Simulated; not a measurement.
# Br4Sm2, PBE: a self-consistent calculation at fixed positions

Program: an electronic-structure code (development build), plane waves with its own PAW datasets. The cell is a known structure type with other elements put in, at an estimated volume. It was generated, and needn't be a real material.

## Input

Lengths are in Å, energies in eV and positions fractional. Keys for the starting density, mixing and convergence are left out.

```yaml
crystal:
  lattice:
    - [0.0, 0.0, 6.13121685]
    - [6.15997612, 0.0, 0.0]
    - [3.07998806, 5.75458304, -3.06560842]
  atoms:
    - { symbol: Br, position: [0.11501, 0.09919, 0.23002] }
    - { symbol: Br, position: [0.88499, 0.90081, 0.76998] }
    - { symbol: Br, position: [0.38499, 0.32921, 0.76998] }
    - { symbol: Br, position: [0.61501, 0.67079, 0.23002] }
    - { symbol: Sm, position: [0.25, 0.0, 0.0] }
    - { symbol: Sm, position: [0.75, 0.0, 0.0] }
kpoints:
  mp_grid: { grid: [4, 4, 3], shift: [0.5, 0.0, 0.5] }
magnetization:
  spin_polarized: true
scf:
  occupations: { method: fermi_dirac }
hamiltonian:
  pseudopotentials: { kind: paw }
  xc: pbe
basis:
  ecutwfc: 420
```

## Result

- Free energy: -27624.1947 eV per cell, -4604.0325 eV per atom (its zero depends on the PAW datasets)
- Energy extrapolated to zero smearing: -27623.9690 eV per cell
- Valence electrons: 60
- k-points at the start of the run: 24
- Spin: collinear
- Total spin moment of the cell: about 12.0 μB

Electrons near each atom are the smooth valence density's integral over a sphere (radii in Å: Br 1.40, Sm 1.40). The spheres may overlap, only waves up to 11 Å⁻¹ are summed, and the values aren't ionic charges. The spin moments are the program's own, from other spheres that don't overlap.

| Atom | Electrons | Spin moment, μB |
|---|---|---|
| Br 1 | 6.46 | -0.01 |
| Br 2 | 6.46 | -0.01 |
| Br 3 | 6.46 | -0.01 |
| Br 4 | 6.46 | -0.01 |
| Sm 5 | 14.54 | 5.45 |
| Sm 6 | 14.54 | 5.45 |

Long-wave Fourier components of the smooth valence density, as its integral over the cell times exp(-iG·r), in electrons:

| h k l | d, Å | Re | Im |
|---|---|---|---|
| 0 0 1 | 5.755 | 29.1 | 0.00 |
| 0 1 0 | 5.431 | 29.4 | 0.00 |
| 0 1 1 | 5.431 | 29.4 | 0.00 |
| 1 1 -1 | 3.468 | 14.2 | 0.00 |
| 1 1 1 | 3.468 | -14.2 | 0.00 |
| 1 -1 0 | 3.468 | 14.2 | 0.00 |
| 1 -1 -2 | 3.468 | -14.2 | 0.00 |
| 0 1 2 | 3.256 | 17.6 | 0.00 |
| 0 1 -1 | 3.256 | 17.6 | 0.00 |
| 0 2 1 | 3.080 | 7.54 | 0.00 |
| 2 0 -1 | 3.066 | -5.86 | 0.00 |
| 0 0 2 | 2.877 | 6.95 | 0.00 |
| 0 2 0 | 2.716 | 15.0 | 0.00 |
| 0 2 2 | 2.716 | 15.0 | 0.00 |

This state isn't known to be the ground state. An open f shell has many self-consistent states, and a run often ends in a higher one.
